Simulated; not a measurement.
# La2Pd2Fe2O6, r2SCAN with spin-orbit coupling: a self-consistent calculation at fixed positions

Program: an electronic-structure code (development build), plane waves with its own PAW datasets. The cell is a known structure type with other elements put in, then strained and with its atoms displaced. It was generated, and needn't be a real material.

## Input

Lengths are in Å, energies in eV and positions fractional. Keys for the starting density, mixing and convergence are left out.

```yaml
crystal:
  lattice:
    - [-0.078095, 3.715235, -0.026609]
    - [6.181736, -1.989179, -0.035502]
    - [1.88891, 0.008527, -6.535798]
  atoms:
    - { symbol: La, position: [0.675965, 0.313166, 0.92164] }
    - { symbol: La, position: [0.331937, 0.704446, 0.073958] }
    - { symbol: Pd, position: [0.997692, 0.02106, 0.231452] }
    - { symbol: Pd, position: [0.98271, 0.965421, 0.780758] }
    - { symbol: Fe, position: [0.371398, 0.713686, 0.564235] }
    - { symbol: Fe, position: [0.633801, 0.280925, 0.442507] }
    - { symbol: O, position: [0.838075, 0.665271, 0.876357] }
    - { symbol: O, position: [0.174572, 0.326825, 0.142978] }
    - { symbol: O, position: [0.50336, 0.977329, 0.795664] }
    - { symbol: O, position: [0.513983, 0.012955, 0.216371] }
    - { symbol: O, position: [0.153669, 0.296475, 0.707429] }
    - { symbol: O, position: [0.881699, 0.700739, 0.285638] }
kpoints:
  mp_grid: { grid: [5, 3, 3], shift: [0.0, 0.5, 0.5] }
magnetization:
  noncollinear: true
  spin_orbit: true
scf:
  occupations: { method: fermi_dirac, width: 0.1373 }
hamiltonian:
  pseudopotentials: { kind: paw_fr }
  xc: r2scan
basis:
  ecutwfc: 500
```

## Result

- Free energy: -38829.9002 eV per cell, -3235.8250 eV per atom (its zero depends on the PAW datasets)
- Energy extrapolated to zero smearing: -38829.5932 eV per cell
- Valence electrons: 126
- k-points at the start of the run: 23
- Spin: spinor wavefunctions, with every site's spin moment under 0.01 μB

Electrons near each atom are the smooth valence density's integral over a sphere (radii in Å: La 1.40, Pd 1.40, Fe 1.40, O 0.95). The spheres may overlap, only waves up to 11 Å⁻¹ are summed, and the values aren't ionic charges.

| Atom | Electrons |
|---|---|
| La 1 | 8.65 |
| La 2 | 8.79 |
| Pd 3 | 18.75 |
| Pd 4 | 18.75 |
| Fe 5 | 14.92 |
| Fe 6 | 14.89 |
| O 7 | 5.99 |
| O 8 | 5.89 |
| O 9 | 5.98 |
| O 10 | 5.96 |
| O 11 | 5.71 |
| O 12 | 5.76 |

Long-wave Fourier components of the smooth valence density, as its integral over the cell times exp(-iG·r), in electrons:

| h k l | d, Å | Re | Im |
|---|---|---|---|
| 0 0 1 | 6.520 | 0.70 | -0.06 |
| 0 1 0 | 5.883 | 22.0 | 1.73 |
| 0 1 1 | 5.162 | -1.48 | 0.66 |
| 0 1 -1 | 3.855 | 12.7 | 2.48 |
| 1 -1 0 | 3.587 | 4.98 | 0.64 |
| 1 0 0 | 3.496 | 5.57 | 1.58 |
| 0 1 2 | 3.275 | -24.4 | 1.44 |
| 0 0 2 | 3.260 | -18.0 | 1.54 |
| 1 -1 -1 | 3.244 | 14.1 | -1.17 |
| 1 0 1 | 3.216 | 16.8 | -0.66 |
| 1 -1 1 | 3.051 | 7.00 | -0.41 |
| 0 2 1 | 3.025 | 9.88 | 0.71 |
| 1 0 -1 | 2.961 | 10.9 | 1.76 |
| 0 2 0 | 2.942 | -8.65 | 1.97 |

A later search on this cell and these settings reached a state 452 meV per atom lower, so the state above isn't the ground state.
